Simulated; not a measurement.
# Ni2HoSi2, r2SCAN: a self-consistent calculation at fixed positions

Program: an electronic-structure code (development build), plane waves with its own PAW datasets. The cell is strained, with displaced atoms. It was generated, and needn't be a real material.

## Input

Lengths are in Å, energies in eV and positions fractional. Keys for the starting density, mixing and convergence are left out.

```yaml
crystal:
  lattice:
    - [0.012824, 3.875486, -0.061312]
    - [3.820419, 0.012824, -0.017455]
    - [1.937735, 2.018319, -4.775558]
  atoms:
    - { symbol: Ni, position: [0.741063, 0.272619, 0.451266] }
    - { symbol: Ni, position: [0.225216, 0.700089, 0.502496] }
    - { symbol: Ho, position: [0.999139, 0.045575, 0.012751] }
    - { symbol: Si, position: [0.394689, 0.44854, 0.231577] }
    - { symbol: Si, position: [0.647345, 0.587709, 0.767389] }
kpoints:
  mp_grid: { grid: [5, 5, 4], shift: [0.0, 0.0, 0.5] }
magnetization:
  spin_polarized: false
scf:
  occupations: { method: methfessel_paxton, width: 0.0539 }
  lower_state_search: standard
hamiltonian:
  pseudopotentials: { kind: paw }
  xc: r2scan
basis:
  ecutwfc: 500
```

## Result

- Free energy: -24298.7137 eV per cell, -4859.7427 eV per atom (its zero depends on the PAW datasets)
- Energy extrapolated to zero smearing: -24298.7128 eV per cell
- Valence electrons: 65
- k-points at the start of the run: 50
- Spin: not polarised

Electrons near each atom are the smooth valence density's integral over a sphere (radii in Å: Ni 1.38, Ho 1.40, Si 1.40). The spheres may overlap, only waves up to 11 Å⁻¹ are summed, and the values aren't ionic charges.

| Atom | Electrons |
|---|---|
| Ni 1 | 18.16 |
| Ni 2 | 18.32 |
| Ho 3 | 19.11 |
| Si 4 | 4.52 |
| Si 5 | 4.00 |

Long-wave Fourier components of the smooth valence density, as the integral over the cell of the density times exp(-iG·r), in electrons:

| h k l | d, Å | Re | Im |
|---|---|---|---|
| 0 0 1 | 4.734 | -13.5 | -5.97 |
| 1 0 1 | 3.626 | 15.7 | 0.06 |
| 0 1 1 | 3.554 | 14.3 | -4.77 |
| 1 0 0 | 3.547 | 14.2 | 0.54 |
| 0 1 0 | 3.532 | 4.77 | -4.50 |
| 1 1 1 | 2.729 | -11.1 | -13.5 |
| 1 -1 0 | 2.711 | -12.0 | 3.05 |
| 1 0 2 | 2.486 | 5.95 | -4.49 |
| 0 1 2 | 2.444 | 13.2 | -4.25 |
| 0 1 -1 | 2.423 | 20.6 | -2.96 |
| 1 0 -1 | 2.410 | 6.76 | 1.08 |
| 1 1 2 | 2.394 | 31.3 | 6.40 |
| 1 -1 1 | 2.369 | 33.4 | 6.03 |
| 0 0 2 | 2.367 | 31.8 | 4.71 |

This state isn't known to be the ground state. Spin polarisation was switched off, and a magnetic state may lie much lower.
